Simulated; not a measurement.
# F6MgPd, r2SCAN +U with spin-orbit coupling: a self-consistent calculation at fixed positions

Program: an electronic-structure code (development build), plane waves with its own PAW datasets. The cell matches entry 1537398 of the Crystallography Open Database, at 1.007 times its volume per atom.

## Input

Lengths are in Å, energies in eV and positions fractional. Keys for the starting density, mixing and convergence are left out.

```yaml
crystal:
  lattice:
    - [2.495888, 4.322998, 0.0]
    - [-2.495888, 4.322998, 0.0]
    - [0.0, -2.881998, 4.503955]
  atoms:
    - { symbol: F, position: [0.244, 0.624, 0.775] }
    - { symbol: F, position: [0.907, 0.244, 0.775] }
    - { symbol: F, position: [0.624, 0.907, 0.775] }
    - { symbol: F, position: [0.756, 0.376, 0.225] }
    - { symbol: F, position: [0.093, 0.756, 0.225] }
    - { symbol: F, position: [0.376, 0.093, 0.225] }
    - { symbol: Mg, position: [0.5, 0.5, 0.5] }
    - { symbol: Pd, position: [0.0, 0.0, 0.0], spin: 1, spin_axis: [0.0, -0.53898, 0.84232] }
kpoints:
  mp_grid: { grid: [5, 5, 4], shift: [0.0, 0.0, 0.5] }
magnetization:
  noncollinear: true
  spin_orbit: true
scf:
  occupations: { method: fermi_dirac, width: 0.0282 }
hamiltonian:
  pseudopotentials: { kind: paw_fr }
  xc: r2scan
  hubbard:
    projectors: all-electron-ortho-atomic
    sites: [{ species: Pd, l: d, u_eff: 1.41 }]
basis:
  ecutwfc: 500
```

## Result

- Free energy: -13763.3062 eV per cell, -1720.4133 eV per atom (its zero depends on the PAW datasets)
- Energy extrapolated to zero smearing: -13763.3062 eV per cell
- Valence electrons: 70
- k-points at the start of the run: 50
- Spin: spinor wavefunctions, with every site's spin moment under 0.01 μB

Electrons near each atom are the smooth valence density's integral over a sphere (radii in Å: F 0.96, Mg 1.40, Pd 1.40). The spheres may overlap, only waves up to 11 Å⁻¹ are summed, and the values aren't ionic charges.

| Atom | Electrons |
|---|---|
| F 1 | 6.78 |
| F 2 | 6.78 |
| F 3 | 6.78 |
| F 4 | 6.78 |
| F 5 | 6.78 |
| F 6 | 6.78 |
| Mg 7 | 9.26 |
| Pd 8 | 18.75 |

Eigenvalues of the Hubbard occupation matrices (spin and orbital together):

- Pd 8 4d: 0.46 0.46 0.46 0.46 0.98 0.98 0.98 0.98 0.98 0.98

Long-wave Fourier components of the smooth valence density, as its integral over the cell times exp(-iG·r), in electrons:

| h k l | d, Å | Re | Im |
|---|---|---|---|
| 0 0 1 | 4.504 | 12.1 | 0.00 |
| 0 1 0 | 4.117 | 7.73 | 0.00 |
| 1 0 0 | 4.117 | 7.73 | 0.00 |
| 1 1 -1 | 4.117 | 7.73 | 0.00 |
| 0 1 -1 | 3.641 | 23.5 | 0.00 |
| 1 0 -1 | 3.641 | 23.5 | 0.00 |
| 1 1 0 | 3.641 | 23.5 | 0.00 |
| 0 1 1 | 2.662 | 14.5 | 0.00 |
| 1 0 1 | 2.662 | 14.5 | 0.00 |
| 1 1 -2 | 2.662 | 14.5 | 0.00 |
| 1 -1 0 | 2.496 | 2.00 | 0.00 |
| 1 2 -1 | 2.496 | 2.00 | 0.00 |
| 2 1 -1 | 2.496 | 2.00 | 0.00 |
| 0 1 -2 | 2.292 | 1.83 | 0.00 |

This state isn't known to be the ground state.
